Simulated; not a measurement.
# K4Sb2Ag2, r2SCAN: a self-consistent calculation at fixed positions

Program: an electronic-structure code (development build), plane waves with its own PAW datasets. The cell is a crystal's, with a point defect. It was generated, and needn't be a real material.

## Input

Lengths are in Å, energies in eV and positions fractional. Keys for the starting density, mixing and convergence are left out.

```yaml
crystal:
  lattice:
    - [5.302928, 4.269069, 0.089761]
    - [5.351654, -4.330432, 0.009963]
    - [-0.059987, -0.06045, -6.325336]
  atoms:
    - { symbol: K, position: [0.68021, 0.97056, 0.759455] }
    - { symbol: K, position: [0.318859, 0.018044, 0.258946] }
    - { symbol: Sb, position: [0.975776, 0.680838, 0.236116] }
    - { symbol: K, position: [0.021437, 0.314257, 0.743483] }
    - { symbol: Ag, position: [0.503112, 0.495403, 0.004685] }
    - { symbol: Ag, position: [0.498934, 0.487402, 0.496607] }
    - { symbol: K, position: [0.240949, 0.76084, 0.755616] }
    - { symbol: Sb, position: [0.766192, 0.234315, 0.246602] }
kpoints:
  mp_grid: { grid: [3, 3, 3], shift: [0.0, 0.5, 0.0] }
magnetization:
  spin_polarized: false
scf:
  occupations: { method: fermi_dirac }
  lower_state_search: "off"
hamiltonian:
  pseudopotentials: { kind: paw }
  xc: r2scan
basis:
  ecutwfc: 500
```

## Result

- Free energy: -34375.5198 eV per cell, -4296.9400 eV per atom (its zero depends on the PAW datasets)
- Energy extrapolated to zero smearing: -34375.4623 eV per cell
- Valence electrons: 104
- k-points at the start of the run: 14
- Spin: not polarised

Electrons near each atom are the smooth valence density's integral over a sphere (radii in Å: K 1.40, Sb 1.40, Ag 1.40). The spheres may overlap, only waves up to 11 Å⁻¹ are summed, and the values aren't ionic charges.

| Atom | Electrons |
|---|---|
| K 1 | 7.82 |
| K 2 | 7.82 |
| Sb 3 | 12.92 |
| K 4 | 7.82 |
| Ag 5 | 18.00 |
| Ag 6 | 17.98 |
| K 7 | 7.93 |
| Sb 8 | 13.06 |

Long-wave Fourier components of the smooth valence density, as the integral over the cell of the density times exp(-iG·r), in electrons:

| h k l | d, Å | Re | Im |
|---|---|---|---|
| 0 1 0 | 6.729 | -26.6 | -1.83 |
| 1 0 0 | 6.653 | -18.6 | 6.95 |
| 0 0 1 | 6.324 | 1.40 | -12.2 |
| 1 1 0 | 5.326 | 34.3 | 5.69 |
| 1 0 -1 | 4.645 | -8.08 | 6.51 |
| 0 1 1 | 4.615 | -3.89 | 4.18 |
| 0 1 -1 | 4.602 | 3.30 | -0.02 |
| 1 0 1 | 4.524 | 9.52 | -3.81 |
| 1 -1 0 | 4.299 | 4.79 | -4.81 |
| 1 1 -1 | 4.112 | -4.12 | 3.45 |
| 1 1 1 | 4.036 | 4.18 | -2.47 |
| 1 -1 -1 | 3.587 | 23.0 | -5.30 |
| 1 -1 1 | 3.524 | -23.8 | 5.07 |
| 0 2 0 | 3.365 | 12.3 | -0.94 |

This state isn't known to be the ground state.
